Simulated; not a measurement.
# BaNiYO5, r2SCAN: a self-consistent calculation at fixed positions

Program: an electronic-structure code (development build), plane waves with its own PAW datasets. The cell is a crystal's, with a point defect. It was generated, and needn't be a real material.

## Input

Lengths are in Å, energies in eV and positions fractional. Keys for the starting density, mixing and convergence are left out.

```yaml
crystal:
  lattice:
    - [-0.051659, 5.579684, -0.065381]
    - [3.701551, -0.033712, 0.028765]
    - [1.781668, 2.837176, -5.655415]
  atoms:
    - { symbol: Ba, position: [0.032313, 0.987354, 0.965353] }
    - { symbol: Ni, position: [0.520756, 0.511768, 0.007995] }
    - { symbol: "Y", position: [0.698941, 0.164894, 0.587015] }
    - { symbol: O, position: [0.139148, 0.369864, 0.327355] }
    - { symbol: O, position: [0.578576, 0.353823, 0.312008] }
    - { symbol: O, position: [0.870268, 0.654792, 0.691113] }
    - { symbol: O, position: [0.418204, 0.631376, 0.70878] }
    - { symbol: O, position: [0.472155, 0.047026, 0.021689] }
kpoints:
  mp_grid: { grid: [4, 5, 3], shift: [0.5, 0.0, 0.0] }
magnetization:
  spin_polarized: false
scf:
  occupations: { method: fermi_dirac }
  lower_state_search: "off"
hamiltonian:
  pseudopotentials: { kind: paw }
  xc: r2scan
basis:
  ecutwfc: 500
```

## Result

- Free energy: -18512.9132 eV per cell, -2314.1142 eV per atom (its zero depends on the PAW datasets)
- Energy extrapolated to zero smearing: -18512.8208 eV per cell
- Valence electrons: 69
- k-points at the start of the run: 30
- Spin: not polarised

Electrons near each atom are the smooth valence density's integral over a sphere (radii in Å: Ba 1.40, Ni 1.38, Y 1.40, O 0.95). The spheres may overlap, only waves up to 11 Å⁻¹ are summed, and the values aren't ionic charges.

| Atom | Electrons |
|---|---|
| Ba 1 | 7.37 |
| Ni 2 | 18.19 |
| Y 3 | 9.12 |
| O 4 | 5.43 |
| O 5 | 5.49 |
| O 6 | 5.59 |
| O 7 | 5.60 |
| O 8 | 5.72 |

Long-wave Fourier components of the smooth valence density, as its integral over the cell times exp(-iG·r), in electrons:

| h k l | d, Å | Re | Im |
|---|---|---|---|
| 0 0 1 | 5.636 | 13.1 | 4.84 |
| 1 0 1 | 5.045 | -18.8 | -4.49 |
| 1 0 0 | 4.954 | -19.7 | 6.92 |
| 0 1 0 | 3.532 | -14.4 | -5.01 |
| 0 1 1 | 3.500 | -14.9 | 7.67 |
| 1 0 2 | 3.150 | -5.40 | 7.67 |
| 1 -1 0 | 3.110 | 10.8 | -2.72 |
| 1 0 -1 | 3.083 | -8.29 | -5.25 |
| 1 1 1 | 3.058 | 10.6 | -4.09 |
| 0 0 2 | 2.818 | 9.64 | -3.97 |
| 2 0 1 | 2.789 | 8.56 | -1.88 |
| 1 -1 1 | 2.753 | 13.8 | -5.36 |
| 1 -1 -1 | 2.694 | 15.4 | -3.02 |
| 1 1 2 | 2.688 | 13.1 | -3.05 |

This state isn't known to be the ground state.
